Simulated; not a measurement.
# IrBaCl3, PBE: a self-consistent calculation at fixed positions

Program: an electronic-structure code (development build), plane waves with its own PAW datasets. The cell is a known structure type with other elements put in, then strained and with its atoms displaced. It was generated, and needn't be a real material.

## Input

Lengths are in Å, energies in eV and positions fractional. Keys for the starting density, mixing and convergence are left out.

```yaml
crystal:
  lattice:
    - [5.010928, -0.011947, -0.001996]
    - [-0.011947, 5.035091, -7.8e-05]
    - [-0.001996, -7.8e-05, 5.031653]
  atoms:
    - { symbol: Ir, position: [0.956021, 0.924926, 0.006972] }
    - { symbol: Ba, position: [0.573746, 0.474933, 0.443371] }
    - { symbol: Cl, position: [0.444453, 0.96791, 0.022055] }
    - { symbol: Cl, position: [0.978682, 0.540031, 0.96923] }
    - { symbol: Cl, position: [0.960754, 0.060926, 0.549463] }
kpoints:
  mp_grid: { grid: [4, 4, 4], shift: [0.0, 0.5, 0.5] }
magnetization:
  spin_polarized: false
scf:
  occupations: { method: fermi_dirac }
  lower_state_search: "off"
hamiltonian:
  pseudopotentials: { kind: paw }
  xc: pbe
basis:
  ecutwfc: 420
```

## Result

- Free energy: -21126.2269 eV per cell, -4225.2454 eV per atom (its zero depends on the PAW datasets)
- Energy extrapolated to zero smearing: -21126.1905 eV per cell
- Valence electrons: 48
- k-points at the start of the run: 32
- Spin: not polarised

Electrons near each atom are the smooth valence density's integral over a sphere (radii in Å: Ir 1.40, Ba 1.40, Cl 1.28). The spheres may overlap, only waves up to 11 Å⁻¹ are summed, and the values aren't ionic charges.

| Atom | Electrons |
|---|---|
| Ir 1 | 16.39 |
| Ba 2 | 7.31 |
| Cl 3 | 6.27 |
| Cl 4 | 6.82 |
| Cl 5 | 6.29 |

Long-wave Fourier components of the smooth valence density, as its integral over the cell times exp(-iG·r), in electrons:

| h k l | d, Å | Re | Im |
|---|---|---|---|
| 0 1 0 | 5.035 | 11.3 | 5.69 |
| 0 0 1 | 5.032 | 13.5 | -0.91 |
| 1 0 0 | 5.011 | 13.4 | 6.91 |
| 1 -1 0 | 3.560 | 10.1 | -4.57 |
| 0 1 -1 | 3.559 | 10.2 | 8.47 |
| 0 1 1 | 3.559 | 11.0 | 10.3 |
| 1 0 -1 | 3.552 | 10.7 | -4.20 |
| 1 0 1 | 3.549 | 11.2 | 2.91 |
| 1 1 0 | 3.543 | 8.93 | 4.14 |
| 1 -1 -1 | 2.907 | -0.71 | -3.11 |
| 1 -1 1 | 2.905 | -3.01 | -4.44 |
| 1 1 -1 | 2.898 | -4.83 | 7.21 |
| 1 1 1 | 2.896 | -5.30 | 5.97 |
| 0 2 0 | 2.518 | 13.5 | 5.45 |

This state isn't known to be the ground state.
